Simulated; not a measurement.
# O4Ba2Hf, revPBE: a self-consistent calculation at fixed positions

Program: an electronic-structure code (development build), plane waves with its own PAW datasets. The cell is a known structure type with other elements put in, at an estimated volume. It was generated, and needn't be a real material.

## Input

Lengths are in Å, energies in eV and positions fractional. Keys for the starting density, mixing and convergence are left out.

```yaml
crystal:
  lattice:
    - [0.0, 4.26418, 0.0]
    - [4.26418, 0.0, 0.0]
    - [2.13209, 2.13209, -6.889929]
  atoms:
    - { symbol: O, position: [0.172, 0.172, 0.656] }
    - { symbol: O, position: [0.828, 0.828, 0.344] }
    - { symbol: Ba, position: [0.3524, 0.3524, 0.2952] }
    - { symbol: Ba, position: [0.6476, 0.6476, 0.7048] }
    - { symbol: Hf, position: [0.0, 0.0, 0.0] }
    - { symbol: O, position: [0.5, 0.0, 0.0] }
    - { symbol: O, position: [0.0, 0.5, 0.0] }
kpoints:
  mp_grid: { grid: [5, 5, 3], shift: [0.5, 0.5, 0.5] }
magnetization:
  spin_polarized: false
scf:
  occupations: { method: fermi_dirac }
  lower_state_search: "off"
hamiltonian:
  pseudopotentials: { kind: paw }
  xc: revpbe
basis:
  ecutwfc: 420
```

## Result

- Free energy: -29928.9033 eV per cell, -4275.5576 eV per atom (its zero depends on the PAW datasets)
- Energy extrapolated to zero smearing: -29928.9033 eV per cell
- Valence electrons: 70
- k-points at the start of the run: 24
- Spin: not polarised

Electrons near each atom are the smooth valence density's integral over a sphere (radii in Å: O 0.95, Ba 1.40, Hf 1.40). The spheres may overlap, only waves up to 11 Å⁻¹ are summed, and the values aren't ionic charges.

| Atom | Electrons |
|---|---|
| O 1 | 5.58 |
| O 2 | 5.58 |
| Ba 3 | 7.40 |
| Ba 4 | 7.40 |
| Hf 5 | 24.00 |
| O 6 | 5.71 |
| O 7 | 5.71 |

Long-wave Fourier components of the smooth valence density, as its integral over the cell times exp(-iG·r), in electrons:

| h k l | d, Å | Re | Im |
|---|---|---|---|
| 0 0 1 | 6.890 | 24.2 | 0.00 |
| 0 1 0 | 4.074 | 18.8 | 0.00 |
| 0 1 1 | 4.074 | 18.8 | 0.00 |
| 1 0 0 | 4.074 | 18.8 | 0.00 |
| 1 0 1 | 4.074 | 18.8 | 0.00 |
| 0 0 2 | 3.445 | 17.4 | 0.00 |
| 0 1 2 | 3.125 | 15.3 | 0.00 |
| 0 1 -1 | 3.125 | 15.3 | 0.00 |
| 1 0 2 | 3.125 | 15.3 | 0.00 |
| 1 0 -1 | 3.125 | 15.3 | 0.00 |
| 1 1 1 | 3.015 | 24.4 | 0.00 |
| 1 -1 0 | 3.015 | 24.4 | 0.00 |
| 1 1 0 | 2.762 | 1.31 | 0.00 |
| 1 1 2 | 2.762 | 1.31 | 0.00 |

This state isn't known to be the ground state.
